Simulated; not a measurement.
# Zn12La, a composed functional: a self-consistent calculation at fixed positions

Program: an electronic-structure code (development build), plane waves with its own PAW datasets. The cell is a known structure type with other elements put in, at an estimated volume. It was generated, and needn't be a real material.

## Input

Lengths are in Å, energies in eV and positions fractional. Keys for the starting density, mixing and convergence are left out.

```yaml
crystal:
  lattice:
    - [0.0, 0.0, 4.898608]
    - [4.412881, -4.412881, 2.449304]
    - [4.412881, 4.412881, -2.449304]
  atoms:
    - { symbol: Zn, position: [0.0, 0.36, 0.36] }
    - { symbol: Zn, position: [0.36, 0.64, 0.36] }
    - { symbol: Zn, position: [0.0, 0.64, 0.64] }
    - { symbol: Zn, position: [0.64, 0.36, 0.64] }
    - { symbol: Zn, position: [0.5, 0.0, 0.5] }
    - { symbol: Zn, position: [0.5, 0.5, 0.0] }
    - { symbol: Zn, position: [0.0, 0.0, 0.5] }
    - { symbol: Zn, position: [0.0, 0.5, 0.0] }
    - { symbol: Zn, position: [0.5, 0.78, 0.78] }
    - { symbol: Zn, position: [0.28, 0.22, 0.78] }
    - { symbol: Zn, position: [0.5, 0.22, 0.22] }
    - { symbol: Zn, position: [0.72, 0.78, 0.22] }
    - { symbol: La, position: [0.0, 0.0, 0.0] }
kpoints:
  mp_grid: { grid: [4, 3, 3], shift: [0.0, 0.5, 0.5] }
magnetization:
  spin_polarized: false
scf:
  occupations: { method: fermi_dirac }
  lower_state_search: "off"
hamiltonian:
  pseudopotentials: { kind: paw }
  xc:
    exchange: { pbe: { weight: 1.0, kappa: 1.203, mu: 0.2652 } }
    correlation: pbe
basis:
  ecutwfc: 420
```

## Result

- Free energy: -46427.8584 eV per cell, -3571.3737 eV per atom (its zero depends on the PAW datasets)
- Energy extrapolated to zero smearing: -46427.7858 eV per cell
- Valence electrons: 155
- k-points at the start of the run: 14
- Spin: not polarised

Electrons near each atom are the smooth valence density's integral over a sphere (radii in Å: Zn 1.40, La 1.40). The spheres may overlap, only waves up to 11 Å⁻¹ are summed, and the values aren't ionic charges.

| Atom | Electrons |
|---|---|
| Zn 1 | 11.43 |
| Zn 2 | 11.43 |
| Zn 3 | 11.43 |
| Zn 4 | 11.43 |
| Zn 5 | 11.71 |
| Zn 6 | 11.71 |
| Zn 7 | 11.71 |
| Zn 8 | 11.71 |
| Zn 9 | 11.57 |
| Zn 10 | 11.57 |
| Zn 11 | 11.57 |
| Zn 12 | 11.57 |
| La 13 | 8.40 |

Long-wave Fourier components of the smooth valence density, as its integral over the cell times exp(-iG·r), in electrons:

| h k l | d, Å | Re | Im |
|---|---|---|---|
| 0 0 1 | 6.241 | -11.1 | 0.00 |
| 0 1 0 | 6.241 | -11.1 | 0.00 |
| 0 1 1 | 4.413 | -15.7 | 0.00 |
| 0 1 -1 | 4.413 | -15.7 | 0.00 |
| 1 0 0 | 4.283 | -9.84 | 0.00 |
| 1 0 -1 | 4.283 | -9.83 | 0.00 |
| 1 1 0 | 4.283 | -9.83 | 0.00 |
| 1 1 -1 | 4.283 | -9.84 | 0.00 |
| 0 0 2 | 3.120 | 0.19 | 0.00 |
| 0 2 0 | 3.120 | 0.19 | 0.00 |
| 1 0 1 | 3.074 | 2.71 | 0.00 |
| 1 0 -2 | 3.074 | 2.71 | 0.00 |
| 1 1 1 | 3.074 | 2.70 | 0.00 |
| 1 1 -2 | 3.074 | 2.71 | 0.00 |

This state isn't known to be the ground state.
